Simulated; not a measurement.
# F6NaMnCs2, a composed functional: a self-consistent calculation at fixed positions

Program: an electronic-structure code (development build), plane waves with its own PAW datasets. The cell is strained, with displaced atoms. It was generated, and needn't be a real material.

## Input

Lengths are in Å, energies in eV and positions fractional. Keys for the starting density, mixing and convergence are left out.

```yaml
crystal:
  lattice:
    - [-0.034343, 4.427499, 4.485354]
    - [4.31659, 0.113588, 4.337423]
    - [4.40264, 4.365617, 0.027539]
  atoms:
    - { symbol: F, position: [0.779281, 0.225923, 0.2253] }
    - { symbol: F, position: [0.203389, 0.842732, 0.209069] }
    - { symbol: F, position: [0.243517, 0.818194, 0.746855] }
    - { symbol: F, position: [0.746877, 0.18779, 0.834777] }
    - { symbol: F, position: [0.213965, 0.199608, 0.79779] }
    - { symbol: F, position: [0.782829, 0.751305, 0.209402] }
    - { symbol: Na, position: [0.487525, 0.51899, 0.523932] }
    - { symbol: Mn, position: [0.022661, 0.052724, 0.953482] }
    - { symbol: Cs, position: [0.25155, 0.250985, 0.236777] }
    - { symbol: Cs, position: [0.745402, 0.765525, 0.746182] }
kpoints:
  mp_grid: { grid: [4, 4, 4], shift: [0.5, 0.0, 0.5] }
magnetization:
  spin_polarized: false
scf:
  occupations: { method: methfessel_paxton, width: 0.0204 }
  lower_state_search: "off"
hamiltonian:
  pseudopotentials: { kind: paw }
  xc:
    exchange: { pbe: { weight: 1.0, kappa: 1.088, mu: 0.1981 } }
    correlation: pbe
basis:
  ecutwfc: 420
```

## Result

- Free energy: -21535.5504 eV per cell, -2153.5550 eV per atom (its zero depends on the PAW datasets)
- Energy extrapolated to zero smearing: -21535.5492 eV per cell
- Valence electrons: 84
- k-points at the start of the run: 32
- Spin: not polarised

Electrons near each atom are the smooth valence density's integral over a sphere (radii in Å: F 0.96, Na 1.40, Mn 1.40, Cs 1.40). The spheres may overlap, only waves up to 11 Å⁻¹ are summed, and the values aren't ionic charges.

| Atom | Electrons |
|---|---|
| F 1 | 6.69 |
| F 2 | 6.72 |
| F 3 | 6.72 |
| F 4 | 6.73 |
| F 5 | 7.01 |
| F 6 | 6.68 |
| Na 7 | 8.23 |
| Mn 8 | 16.89 |
| Cs 9 | 6.74 |
| Cs 10 | 6.73 |

Long-wave Fourier components of the smooth valence density, as its integral over the cell times exp(-iG·r), in electrons:

| h k l | d, Å | Re | Im |
|---|---|---|---|
| 1 0 0 | 5.140 | 10.7 | -2.00 |
| 1 1 1 | 5.088 | 9.28 | -0.88 |
| 0 0 1 | 5.044 | 14.3 | 3.85 |
| 0 1 0 | 4.914 | 16.6 | -3.75 |
| 1 1 0 | 4.394 | 20.5 | -9.27 |
| 0 1 1 | 4.375 | 21.8 | -3.13 |
| 1 0 1 | 4.337 | 23.5 | 0.45 |
| 2 1 1 | 3.151 | 12.7 | -8.69 |
| 1 0 -1 | 3.144 | 12.2 | 1.39 |
| 1 1 2 | 3.100 | 13.4 | 3.17 |
| 1 -1 0 | 3.061 | 14.9 | -0.93 |
| 1 2 1 | 3.058 | 11.9 | -9.81 |
| 0 1 -1 | 3.026 | 14.7 | -11.0 |
| 2 1 0 | 2.693 | -6.97 | -7.19 |

This state isn't known to be the ground state.
